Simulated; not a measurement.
# Si2, a composed functional: a self-consistent calculation at fixed positions

Program: an electronic-structure code (development build), plane waves with its own PAW datasets. The system is an isolated atom, molecule or cluster in a periodic box.

## Input

Lengths are in Å, energies in eV and positions fractional. Keys for the starting density, mixing and convergence are left out.

```yaml
crystal:
  lattice:
    - [8.894988, 0.0, 0.0]
    - [0.0, 11.349055, 0.0]
    - [0.0, 0.0, 12.130213]
  atoms:
    - { symbol: Si, position: [0.86715, 0.009752, 0.80029] }
    - { symbol: Si, position: [0.882927, 0.787287, 0.819534] }
kpoints:
  mp_grid: { grid: [1, 1, 1], shift: [0.0, 0.0, 0.0] }
magnetization:
  spin_polarized: false
scf:
  occupations: { method: fermi_dirac }
  lower_state_search: "off"
hamiltonian:
  pseudopotentials: { kind: paw }
  xc: { exchange: slater, correlation: vwn5 }
basis:
  ecutwfc: 420
```

## Result

- Free energy: -1210.4912 eV per cell, -605.2456 eV per atom (its zero depends on the PAW datasets)
- Energy extrapolated to zero smearing: -1210.3231 eV per cell
- Valence electrons: 8
- k-points at the start of the run: 1
- Spin: not polarised

Electrons near each atom are the smooth valence density's integral over a sphere (radii in Å: Si 1.40). The spheres may overlap, only waves up to 11 Å⁻¹ are summed, and the values aren't ionic charges.

| Atom | Electrons |
|---|---|
| Si 1 | 2.70 |
| Si 2 | 2.70 |

Long-wave Fourier components of the smooth valence density, as its integral over the cell times exp(-iG·r), in electrons:

| h k l | d, Å | Re | Im |
|---|---|---|---|
| 0 0 1 | 12.130 | 2.70 | 6.82 |
| 0 1 0 | 11.349 | 4.43 | 3.28 |
| 1 0 0 | 8.895 | 4.83 | 4.83 |
| 0 1 1 | 8.287 | -1.37 | 5.14 |
| 0 1 -1 | 8.287 | 4.07 | -2.53 |
| 1 0 1 | 7.173 | -2.49 | 5.74 |
| 1 0 -1 | 7.173 | 5.78 | -2.51 |
| 1 1 0 | 7.001 | 0.72 | 4.86 |
| 1 -1 0 | 7.001 | 4.46 | 0.66 |
| 0 0 2 | 6.065 | -4.15 | 3.89 |
| 1 1 1 | 6.064 | -4.10 | 2.37 |
| 1 1 -1 | 6.064 | 4.19 | 0.97 |
| 1 -1 1 | 6.064 | 0.89 | 3.81 |
| 1 -1 -1 | 6.064 | 2.19 | -3.80 |

This state isn't known to be the ground state.
